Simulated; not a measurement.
# Lu6Cu6, r2SCAN: a self-consistent calculation at fixed positions

Program: an electronic-structure code (development build), plane waves with its own PAW datasets. The cell is a known structure type with other elements put in, at an estimated volume. It was generated, and needn't be a real material.

## Input

Lengths are in Å, energies in eV and positions fractional. Keys for the starting density, mixing and convergence are left out.

```yaml
crystal:
  lattice:
    - [3.532691, 0.0, 0.0]
    - [1.766345, -4.930933, 0.0]
    - [0.0, 0.0, -13.117106]
  atoms:
    - { symbol: Lu, position: [0.07187, 0.85626, 0.8904] }
    - { symbol: Lu, position: [0.92813, 0.14374, 0.3904] }
    - { symbol: Lu, position: [0.92813, 0.14374, 0.1096] }
    - { symbol: Lu, position: [0.07187, 0.85626, 0.6096] }
    - { symbol: Lu, position: [0.3912, 0.2176, 0.75] }
    - { symbol: Lu, position: [0.6088, 0.7824, 0.25] }
    - { symbol: Cu, position: [0.67745, 0.6451, 0.75] }
    - { symbol: Cu, position: [0.32255, 0.3549, 0.25] }
    - { symbol: Cu, position: [0.64055, 0.7189, 0.45059] }
    - { symbol: Cu, position: [0.35945, 0.2811, 0.95059] }
    - { symbol: Cu, position: [0.35945, 0.2811, 0.54941] }
    - { symbol: Cu, position: [0.64055, 0.7189, 0.04941] }
kpoints:
  mp_grid: { grid: [5, 4, 2], shift: [0.5, 0.0, 0.5] }
magnetization:
  spin_polarized: false
scf:
  occupations: { method: fermi_dirac }
  lower_state_search: "off"
hamiltonian:
  pseudopotentials: { kind: paw }
  xc: r2scan
basis:
  ecutwfc: 500
```

## Result

- Free energy: -128248.6201 eV per cell, -10687.3850 eV per atom (its zero depends on the PAW datasets)
- Energy extrapolated to zero smearing: -128248.5188 eV per cell
- Valence electrons: 264
- k-points at the start of the run: 11
- Spin: not polarised

Electrons near each atom are the smooth valence density's integral over a sphere (radii in Å: Lu 1.40, Cu 1.40). The spheres may overlap, only waves up to 11 Å⁻¹ are summed, and the values aren't ionic charges.

| Atom | Electrons |
|---|---|
| Lu 1 | 22.95 |
| Lu 2 | 22.95 |
| Lu 3 | 22.95 |
| Lu 4 | 22.95 |
| Lu 5 | 23.10 |
| Lu 6 | 23.10 |
| Cu 7 | 18.69 |
| Cu 8 | 18.69 |
| Cu 9 | 18.54 |
| Cu 10 | 18.54 |
| Cu 11 | 18.54 |
| Cu 12 | 18.54 |

Long-wave Fourier components of the smooth valence density, as the integral over the cell of the density times exp(-iG·r), in electrons:

| h k l | d, Å | Re | Im |
|---|---|---|---|
| 0 0 2 | 6.559 | -5.63 | 0.00 |
| 0 1 0 | 4.931 | 27.2 | 0.00 |
| 0 1 1 | 4.616 | -7.18 | 0.00 |
| 0 1 -1 | 4.616 | 7.18 | 0.00 |
| 0 1 2 | 3.941 | 10.9 | 0.00 |
| 0 1 -2 | 3.941 | 10.9 | 0.00 |
| 1 1 0 | 3.326 | -15.0 | 0.00 |
| 1 0 0 | 3.326 | -15.0 | 0.00 |
| 0 0 4 | 3.279 | 19.1 | 0.00 |
| 0 1 3 | 3.272 | -13.2 | 0.00 |
| 0 1 -3 | 3.272 | 13.2 | 0.00 |
| 1 1 1 | 3.224 | -29.5 | 0.00 |
| 1 1 -1 | 3.224 | 29.5 | 0.00 |
| 1 0 1 | 3.224 | 29.5 | 0.00 |

This state isn't known to be the ground state.
